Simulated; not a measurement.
# Re2Rb2, r2SCAN: a self-consistent calculation at fixed positions

Program: an electronic-structure code (development build), plane waves with its own PAW datasets. The cell is a known structure type with other elements put in, at an estimated volume. It was generated, and needn't be a real material.

## Input

Lengths are in Å, energies in eV and positions fractional. Keys for the starting density, mixing and convergence are left out.

```yaml
crystal:
  lattice:
    - [4.97076716, 0.0, 0.0]
    - [0.0, 4.97076716, 0.0]
    - [0.0, 0.0, 4.85118113]
  atoms:
    - { symbol: Re, position: [0.0, 0.0, 0.0], spin: 2.0 }
    - { symbol: Re, position: [0.5, 0.5, 0.0], spin: -2.0 }
    - { symbol: Rb, position: [0.0, 0.5, 0.3918] }
    - { symbol: Rb, position: [0.5, 0.0, 0.6082] }
kpoints:
  mp_grid: { grid: [4, 4, 4], shift: [0.5, 0.5, 0.0] }
magnetization:
  spin_polarized: true
scf:
  occupations: { method: fermi_dirac }
hamiltonian:
  pseudopotentials: { kind: paw }
  xc: r2scan
basis:
  ecutwfc: 500
```

## Result

- Free energy: -28306.5764 eV per cell, -7076.6441 eV per atom (its zero depends on the PAW datasets)
- Energy extrapolated to zero smearing: -28306.5079 eV per cell
- Valence electrons: 48
- k-points at the start of the run: 9
- Spin: collinear
- Total spin moment of the cell: about 0.0 μB

Electrons near each atom are the smooth valence density's integral over a sphere (radii in Å: Re 1.40, Rb 1.40). The spheres may overlap, only waves up to 11 Å⁻¹ are summed, and the values aren't ionic charges. The spin moments are the program's own, from other spheres that don't overlap.

| Atom | Electrons | Spin moment, μB |
|---|---|---|
| Re 1 | 13.17 | 2.99 |
| Re 2 | 13.17 | -2.99 |
| Rb 3 | 7.57 | 0.00 |
| Rb 4 | 7.57 | 0.00 |

Long-wave Fourier components of the smooth valence density, as its integral over the cell times exp(-iG·r), in electrons:

| h k l | d, Å | Re | Im |
|---|---|---|---|
| 0 0 1 | 4.851 | 13.5 | 0.00 |
| 1 1 0 | 3.515 | 9.19 | 0.00 |
| 1 -1 0 | 3.515 | 9.19 | 0.00 |
| 0 1 1 | 3.472 | 0.00 | 6.09 |
| 0 1 -1 | 3.472 | 0.00 | -6.09 |
| 1 0 1 | 3.472 | 0.00 | -6.09 |
| 1 0 -1 | 3.472 | 0.00 | 6.09 |
| 1 1 1 | 2.846 | 21.4 | 0.00 |
| 1 1 -1 | 2.846 | 21.4 | 0.00 |
| 1 -1 1 | 2.846 | 21.4 | 0.00 |
| 1 -1 -1 | 2.846 | 21.4 | 0.00 |
| 0 2 0 | 2.485 | 19.4 | 0.00 |
| 2 0 0 | 2.485 | 19.4 | 0.00 |
| 0 0 2 | 2.426 | 13.9 | 0.00 |

This state isn't known to be the ground state.
